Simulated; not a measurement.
# AgHg2Rh, LDA: a self-consistent calculation at fixed positions

Program: an electronic-structure code (development build), plane waves with its own PAW datasets. The cell is a known structure type with other elements put in, then strained and with its atoms displaced. It was generated, and needn't be a real material.

## Input

Lengths are in Å, energies in eV and positions fractional. Keys for the starting density, mixing and convergence are left out.

```yaml
crystal:
  lattice:
    - [-0.088844, 3.445243, 3.421587]
    - [3.261703, 0.003395, 3.329348]
    - [3.150847, 3.242147, 0.114251]
  atoms:
    - { symbol: Ag, position: [0.99043, 0.004133, 0.006182] }
    - { symbol: Hg, position: [0.243429, 0.237451, 0.257766] }
    - { symbol: Hg, position: [0.753095, 0.75509, 0.730463] }
    - { symbol: Rh, position: [0.497865, 0.498626, 0.49908] }
kpoints:
  mp_grid: { grid: [5, 5, 5], shift: [0.5, 0.0, 0.5] }
magnetization:
  spin_polarized: false
scf:
  occupations: { method: fermi_dirac }
  lower_state_search: "off"
hamiltonian:
  pseudopotentials: { kind: paw }
  xc: lda
basis:
  ecutwfc: 420
```

## Result

- Free energy: -40781.2055 eV per cell, -10195.3014 eV per atom (its zero depends on the PAW datasets)
- Energy extrapolated to zero smearing: -40781.1754 eV per cell
- Valence electrons: 76
- k-points at the start of the run: 63
- Spin: not polarised

Electrons near each atom are the smooth valence density's integral over a sphere (radii in Å: Ag 1.40, Hg 1.40, Rh 1.40). The spheres may overlap, only waves up to 11 Å⁻¹ are summed, and the values aren't ionic charges.

| Atom | Electrons |
|---|---|
| Ag 1 | 18.13 |
| Hg 2 | 18.67 |
| Hg 3 | 18.68 |
| Rh 4 | 16.09 |

Long-wave Fourier components of the smooth valence density, as its integral over the cell times exp(-iG·r), in electrons:

| h k l | d, Å | Re | Im |
|---|---|---|---|
| 1 0 0 | 3.959 | 2.78 | 0.73 |
| 1 1 1 | 3.819 | 1.90 | -0.42 |
| 0 1 0 | 3.819 | 3.52 | -0.45 |
| 0 0 1 | 3.650 | -0.57 | -0.72 |
| 1 0 1 | 3.333 | -1.82 | -0.79 |
| 1 1 0 | 3.313 | -1.78 | -0.21 |
| 0 1 1 | 3.246 | -1.80 | -2.31 |
| 2 1 1 | 2.426 | 39.2 | 2.59 |
| 1 -1 0 | 2.400 | 38.8 | 0.68 |
| 1 2 1 | 2.330 | 37.4 | 1.81 |
| 1 0 -1 | 2.308 | 36.9 | 0.55 |
| 0 1 -1 | 2.280 | 36.3 | -0.10 |
| 1 1 2 | 2.258 | 35.9 | 1.83 |
| 2 0 1 | 2.073 | 2.08 | 0.51 |

This state isn't known to be the ground state.
